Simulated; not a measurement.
# BaHBGa, PBE: a self-consistent calculation at fixed positions

Program: an electronic-structure code (development build), plane waves with its own PAW datasets. The cell is a known structure type with other elements put in, then strained and with its atoms displaced. It was generated, and needn't be a real material.

## Input

Lengths are in Å, energies in eV and positions fractional. Keys for the starting density, mixing and convergence are left out.

```yaml
crystal:
  lattice:
    - [4.133285, 0.025764, 0.001091]
    - [-2.04433, 3.512379, 0.004509]
    - [0.001336, 0.007151, 5.064883]
  atoms:
    - { symbol: Ba, position: [0.045539, 0.059995, 0.038241] }
    - { symbol: H, position: [0.651554, 0.317294, 0.895919] }
    - { symbol: B, position: [0.342093, 0.696021, 0.432223] }
    - { symbol: Ga, position: [0.676326, 0.336778, 0.560342] }
kpoints:
  mp_grid: { grid: [5, 5, 4], shift: [0.5, 0.0, 0.5] }
magnetization:
  spin_polarized: false
scf:
  occupations: { method: fermi_dirac }
  lower_state_search: "off"
hamiltonian:
  pseudopotentials: { kind: paw }
  xc: pbe
basis:
  ecutwfc: 420
```

## Result

- Free energy: -9903.5840 eV per cell, -2475.8960 eV per atom (its zero depends on the PAW datasets)
- Energy extrapolated to zero smearing: -9903.5313 eV per cell
- Valence electrons: 27
- k-points at the start of the run: 50
- Spin: not polarised

Electrons near each atom are the smooth valence density's integral over a sphere (radii in Å: Ba 1.40, H 0.66, B 1.15, Ga 1.40). The spheres may overlap, only waves up to 11 Å⁻¹ are summed, and the values aren't ionic charges.

| Atom | Electrons |
|---|---|
| Ba 1 | 7.43 |
| H 2 | 0.71 |
| B 3 | 2.35 |
| Ga 4 | 12.05 |

Long-wave Fourier components of the smooth valence density, as its integral over the cell times exp(-iG·r), in electrons:

| h k l | d, Å | Re | Im |
|---|---|---|---|
| 0 0 1 | 5.065 | -5.50 | 2.12 |
| 1 0 0 | 3.585 | -1.47 | 6.75 |
| 1 -1 0 | 3.546 | -2.25 | -7.24 |
| 0 1 0 | 3.525 | -1.84 | -9.16 |
| 1 0 1 | 2.929 | 3.04 | -9.06 |
| 1 0 -1 | 2.924 | 11.0 | -4.70 |
| 1 -1 -1 | 2.906 | 4.25 | 8.28 |
| 1 -1 1 | 2.904 | 11.6 | 3.48 |
| 0 1 1 | 2.897 | 10.8 | 1.93 |
| 0 1 -1 | 2.889 | 3.85 | 6.73 |
| 0 0 2 | 2.532 | 8.76 | -5.34 |
| 1 0 2 | 2.070 | 2.60 | 5.43 |
| 1 0 -2 | 2.067 | -5.59 | 3.03 |
| 2 -1 0 | 2.067 | 9.13 | -0.85 |

This state isn't known to be the ground state.
